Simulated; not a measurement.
# Li2MnSiSe4, PBE: a self-consistent calculation at fixed positions

Program: an electronic-structure code (development build), plane waves with its own PAW datasets. The cell is a known structure type with other elements put in, then strained and with its atoms displaced. It was generated, and needn't be a real material.

## Input

Lengths are in Å, energies in eV and positions fractional. Keys for the starting density, mixing and convergence are left out.

```yaml
crystal:
  lattice:
    - [-3.244017, 3.200584, 3.926308]
    - [3.343096, -3.250478, 4.050787]
    - [3.079853, 3.086313, -3.967998]
  atoms:
    - { symbol: Li, position: [0.744304, 0.253165, 0.486585] }
    - { symbol: Li, position: [0.270368, 0.756416, 0.509397] }
    - { symbol: Mn, position: [0.498914, 0.497433, 0.99369] }
    - { symbol: Si, position: [0.010237, 0.011202, 0.009706] }
    - { symbol: Se, position: [0.350296, 0.337892, 0.363997] }
    - { symbol: Se, position: [0.662309, 0.036515, 0.005986] }
    - { symbol: Se, position: [0.971309, 0.957288, 0.608187] }
    - { symbol: Se, position: [0.027277, 0.651357, 0.998025] }
kpoints:
  mp_grid: { grid: [4, 4, 4], shift: [0.5, 0.0, 0.0] }
magnetization:
  spin_polarized: false
scf:
  occupations: { method: fermi_dirac }
  lower_state_search: "off"
hamiltonian:
  pseudopotentials: { kind: paw }
  xc: pbe
basis:
  ecutwfc: 420
```

## Result

- Free energy: -26820.3899 eV per cell, -3352.5487 eV per atom (its zero depends on the PAW datasets)
- Energy extrapolated to zero smearing: -26820.1884 eV per cell
- Valence electrons: 89
- k-points at the start of the run: 32
- Spin: not polarised

Electrons near each atom are the smooth valence density's integral over a sphere (radii in Å: Li 1.40, Mn 1.40, Si 1.40, Se 1.40). The spheres may overlap, only waves up to 11 Å⁻¹ are summed, and the values aren't ionic charges.

| Atom | Electrons |
|---|---|
| Li 1 | 3.08 |
| Li 2 | 3.03 |
| Mn 3 | 13.71 |
| Si 4 | 4.67 |
| Se 5 | 15.35 |
| Se 6 | 15.26 |
| Se 7 | 15.19 |
| Se 8 | 15.15 |

Long-wave Fourier components of the smooth valence density, as its integral over the cell times exp(-iG·r), in electrons:

| h k l | d, Å | Re | Im |
|---|---|---|---|
| 0 1 0 | 5.060 | 1.16 | -0.37 |
| 0 1 -1 | 4.963 | 1.10 | 0.01 |
| 1 0 -1 | 4.939 | 0.26 | 0.09 |
| 1 0 0 | 4.906 | 0.98 | 0.52 |
| 1 -1 0 | 4.608 | 17.9 | -2.15 |
| 0 0 1 | 4.377 | 17.3 | -1.69 |
| 1 1 -1 | 3.987 | -11.5 | 0.63 |
| 1 -1 -1 | 3.208 | -16.9 | 2.15 |
| 1 -1 1 | 3.140 | -16.0 | 0.47 |
| 0 2 -1 | 3.055 | 13.7 | -36.0 |
| 2 0 -1 | 2.976 | 9.55 | -33.1 |
| 1 1 0 | 2.960 | 12.5 | 34.5 |
| 1 1 -2 | 2.935 | 14.2 | 31.9 |
| 1 -2 0 | 2.765 | -14.3 | 21.7 |

This state isn't known to be the ground state.
